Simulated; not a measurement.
# Th4Ga2, PBE with spin-orbit coupling: a self-consistent calculation at fixed positions

Program: an electronic-structure code (development build), plane waves with its own PAW datasets. The cell is strained, with displaced atoms. It was generated, and needn't be a real material.

## Input

Lengths are in Å, energies in eV and positions fractional. Keys for the starting density, mixing and convergence are left out.

```yaml
crystal:
  lattice:
    - [-0.099858, -0.014141, 6.024189]
    - [3.799037, -3.858038, 2.958208]
    - [3.833064, 3.792207, -3.083761]
  atoms:
    - { symbol: Th, position: [0.630842, 0.51998, 0.811295] }
    - { symbol: Th, position: [0.154238, 0.172454, 0.513541] }
    - { symbol: Th, position: [0.338023, 0.473018, 0.175355] }
    - { symbol: Th, position: [0.854829, 0.815211, 0.505189] }
    - { symbol: Ga, position: [0.262521, 0.001538, 0.02442] }
    - { symbol: Ga, position: [0.772775, 0.001502, 0.020555] }
kpoints:
  mp_grid: { grid: [4, 4, 4], shift: [0.0, 0.0, 0.5] }
magnetization:
  noncollinear: true
  spin_orbit: true
scf:
  occupations: { method: methfessel_paxton, width: 0.0113 }
hamiltonian:
  pseudopotentials: { kind: paw_fr }
  xc: pbe
basis:
  ecutwfc: 420
```

## Result

- Free energy: -60795.9459 eV per cell, -10132.6576 eV per atom (its zero depends on the PAW datasets)
- Energy extrapolated to zero smearing: -60795.9459 eV per cell
- Valence electrons: 74
- k-points at the start of the run: 32
- Spin: spinor wavefunctions, with every site's spin moment under 0.01 μB

Electrons near each atom are the smooth valence density's integral over a sphere (radii in Å: Th 1.40, Ga 1.40). The spheres may overlap, only waves up to 11 Å⁻¹ are summed, and the values aren't ionic charges.

| Atom | Electrons |
|---|---|
| Th 1 | 8.50 |
| Th 2 | 8.52 |
| Th 3 | 8.51 |
| Th 4 | 8.51 |
| Ga 5 | 12.10 |
| Ga 6 | 12.08 |

Long-wave Fourier components of the smooth valence density, as its integral over the cell times exp(-iG·r), in electrons:

| h k l | d, Å | Re | Im |
|---|---|---|---|
| 0 1 0 | 5.444 | 13.8 | -0.31 |
| 0 0 1 | 5.350 | 13.1 | -2.00 |
| 1 0 -1 | 4.804 | -1.07 | 0.15 |
| 1 1 -1 | 4.740 | -1.22 | -0.21 |
| 1 0 0 | 4.716 | 0.51 | -1.21 |
| 1 1 0 | 4.652 | 0.82 | 0.69 |
| 0 1 -1 | 3.818 | 12.0 | 2.25 |
| 0 1 1 | 3.814 | 9.40 | -3.41 |
| 1 -1 -1 | 3.020 | -9.19 | 0.01 |
| 2 1 -1 | 3.011 | -3.43 | 3.29 |
| 1 -1 0 | 2.999 | 13.3 | -0.15 |
| 1 0 -2 | 2.994 | 13.1 | 0.69 |
| 1 1 -2 | 2.979 | -9.27 | -0.50 |
| 1 2 -1 | 2.972 | 13.2 | 1.32 |

This state isn't known to be the ground state.
